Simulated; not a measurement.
# AsF6K, PBE: a self-consistent calculation at fixed positions

Program: an electronic-structure code (development build), plane waves with its own PAW datasets. The cell is a crystal's, with a point defect. It was generated, and needn't be a real material.

## Input

Lengths are in Å, energies in eV and positions fractional. Keys for the starting density, mixing and convergence are left out.

```yaml
crystal:
  lattice:
    - [3.594395, 2.126818, 2.434595]
    - [-3.518017, 2.00516, 2.425237]
    - [-0.06717, -4.0724, 2.377485]
  atoms:
    - { symbol: As, position: [0.268339, 0.254925, 0.892945] }
    - { symbol: F, position: [0.96596, 0.286676, 0.22598] }
    - { symbol: F, position: [0.296772, 0.962243, 0.288383] }
    - { symbol: F, position: [0.072769, 0.705114, 0.701794] }
    - { symbol: F, position: [0.753372, 0.738448, 0.074811] }
    - { symbol: F, position: [0.737652, 0.049487, 0.73687] }
    - { symbol: F, position: [0.019235, 0.007435, 0.986297] }
    - { symbol: K, position: [0.526868, 0.510536, 0.483055] }
kpoints:
  mp_grid: { grid: [4, 4, 4], shift: [0.0, 0.0, 0.5] }
magnetization:
  spin_polarized: false
scf:
  occupations: { method: fermi_dirac }
  lower_state_search: "off"
hamiltonian:
  pseudopotentials: { kind: paw }
  xc: pbe
basis:
  ecutwfc: 420
```

## Result

- Free energy: -11230.3166 eV per cell, -1403.7896 eV per atom (its zero depends on the PAW datasets)
- Energy extrapolated to zero smearing: -11230.2056 eV per cell
- Valence electrons: 66
- k-points at the start of the run: 32
- Spin: not polarised

Electrons near each atom are the smooth valence density's integral over a sphere (radii in Å: As 1.40, F 0.96, K 1.40). The spheres may overlap, only waves up to 11 Å⁻¹ are summed, and the values aren't ionic charges.

| Atom | Electrons |
|---|---|
| As 1 | 13.93 |
| F 2 | 6.57 |
| F 3 | 6.55 |
| F 4 | 6.55 |
| F 5 | 6.56 |
| F 6 | 6.56 |
| F 7 | 6.75 |
| K 8 | 7.92 |

Long-wave Fourier components of the smooth valence density, as its integral over the cell times exp(-iG·r), in electrons:

| h k l | d, Å | Re | Im |
|---|---|---|---|
| 1 0 0 | 4.752 | 7.71 | -6.35 |
| 0 1 0 | 4.662 | 7.49 | -5.86 |
| 0 0 1 | 4.641 | 11.4 | 4.29 |
| 1 0 -1 | 3.599 | 8.20 | -3.72 |
| 1 -1 0 | 3.555 | 16.2 | -1.20 |
| 0 1 -1 | 3.494 | 7.49 | -7.19 |
| 1 1 0 | 3.140 | -3.33 | -1.14 |
| 0 1 1 | 3.117 | 9.73 | -5.30 |
| 1 0 1 | 3.098 | 11.0 | -1.84 |
| 1 -1 -1 | 2.856 | 14.5 | -1.28 |
| 1 1 -1 | 2.841 | 9.43 | 0.42 |
| 1 -1 1 | 2.789 | 13.2 | 4.36 |
| 1 1 1 | 2.412 | -29.5 | -1.38 |
| 2 0 0 | 2.376 | -6.15 | -0.20 |

This state isn't known to be the ground state.
